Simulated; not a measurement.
# Sb12Co4, a composed functional: a self-consistent calculation at fixed positions

Program: an electronic-structure code (development build), plane waves with its own PAW datasets. The cell is strained, with displaced atoms. It was generated, and needn't be a real material.

## Input

Lengths are in Å, energies in eV and positions fractional. Keys for the starting density, mixing and convergence are left out.

```yaml
crystal:
  lattice:
    - [-4.45717, 4.555401, 4.443983]
    - [4.565187, -4.677178, 4.673777]
    - [4.644176, 4.864184, -4.56576]
  atoms:
    - { symbol: Sb, position: [0.427453, 0.117221, 0.288974] }
    - { symbol: Sb, position: [0.791557, 0.156407, 0.670929] }
    - { symbol: Sb, position: [0.503649, 0.860528, 0.680502] }
    - { symbol: Sb, position: [0.187437, 0.884717, 0.351727] }
    - { symbol: Sb, position: [0.329234, 0.488985, 0.157262] }
    - { symbol: Sb, position: [0.674322, 0.822818, 0.137885] }
    - { symbol: Sb, position: [0.696416, 0.484536, 0.833403] }
    - { symbol: Sb, position: [0.324864, 0.175273, 0.815134] }
    - { symbol: Sb, position: [0.158384, 0.317117, 0.482073] }
    - { symbol: Sb, position: [0.13594, 0.658874, 0.838021] }
    - { symbol: Sb, position: [0.808889, 0.635351, 0.490556] }
    - { symbol: Sb, position: [0.840395, 0.351554, 0.154806] }
    - { symbol: Co, position: [0.55351, 0.572778, 0.557442] }
    - { symbol: Co, position: [0.972443, 0.986008, 0.493694] }
    - { symbol: Co, position: [0.491797, 0.996359, 0.02294] }
    - { symbol: Co, position: [0.958709, 0.462789, 0.005523] }
kpoints:
  mp_grid: { grid: [3, 3, 3], shift: [0.5, 0.5, 0.0] }
magnetization:
  spin_polarized: false
scf:
  occupations: { method: gaussian, width: 0.0704 }
  lower_state_search: "off"
hamiltonian:
  pseudopotentials: { kind: paw }
  xc: { exchange: r2scan, correlation: pbe }
basis:
  ecutwfc: 500
```

## Result

- Free energy: -98502.6358 eV per cell, -6156.4147 eV per atom (its zero depends on the PAW datasets)
- Energy extrapolated to zero smearing: -98502.6350 eV per cell
- Valence electrons: 248
- k-points at the start of the run: 14
- Spin: not polarised

Electrons near each atom are the smooth valence density's integral over a sphere (radii in Å: Sb 1.40, Co 1.39). The spheres may overlap, only waves up to 11 Å⁻¹ are summed, and the values aren't ionic charges.

| Atom | Electrons |
|---|---|
| Sb 1 | 13.25 |
| Sb 2 | 13.17 |
| Sb 3 | 13.19 |
| Sb 4 | 13.22 |
| Sb 5 | 12.97 |
| Sb 6 | 13.05 |
| Sb 7 | 13.27 |
| Sb 8 | 13.01 |
| Sb 9 | 12.99 |
| Sb 10 | 13.02 |
| Sb 11 | 13.28 |
| Sb 12 | 13.48 |
| Co 13 | 17.03 |
| Co 14 | 16.82 |
| Co 15 | 16.89 |
| Co 16 | 17.76 |

Long-wave Fourier components of the smooth valence density, as the integral over the cell of the density times exp(-iG·r), in electrons:

| h k l | d, Å | Re | Im |
|---|---|---|---|
| 0 0 1 | 6.717 | -6.36 | 2.85 |
| 0 1 -1 | 6.637 | -16.8 | -1.16 |
| 0 1 0 | 6.556 | -6.16 | 0.47 |
| 1 0 0 | 6.460 | -11.3 | 9.59 |
| 1 -1 0 | 6.450 | -13.2 | -7.07 |
| 1 0 -1 | 6.398 | -1.32 | 5.17 |
| 1 -1 1 | 4.706 | -61.7 | -3.09 |
| 1 -1 -1 | 4.601 | -59.4 | 0.49 |
| 1 1 -1 | 4.557 | -44.2 | -2.61 |
| 0 1 -2 | 3.879 | -14.6 | 4.07 |
| 1 0 1 | 3.840 | -20.8 | -3.99 |
| 0 1 1 | 3.830 | -17.9 | -16.2 |
| 1 -2 1 | 3.806 | -13.8 | 1.29 |
| 1 0 -2 | 3.801 | -9.88 | -8.61 |

This state isn't known to be the ground state. Spin polarisation was switched off, and a magnetic state may lie much lower.
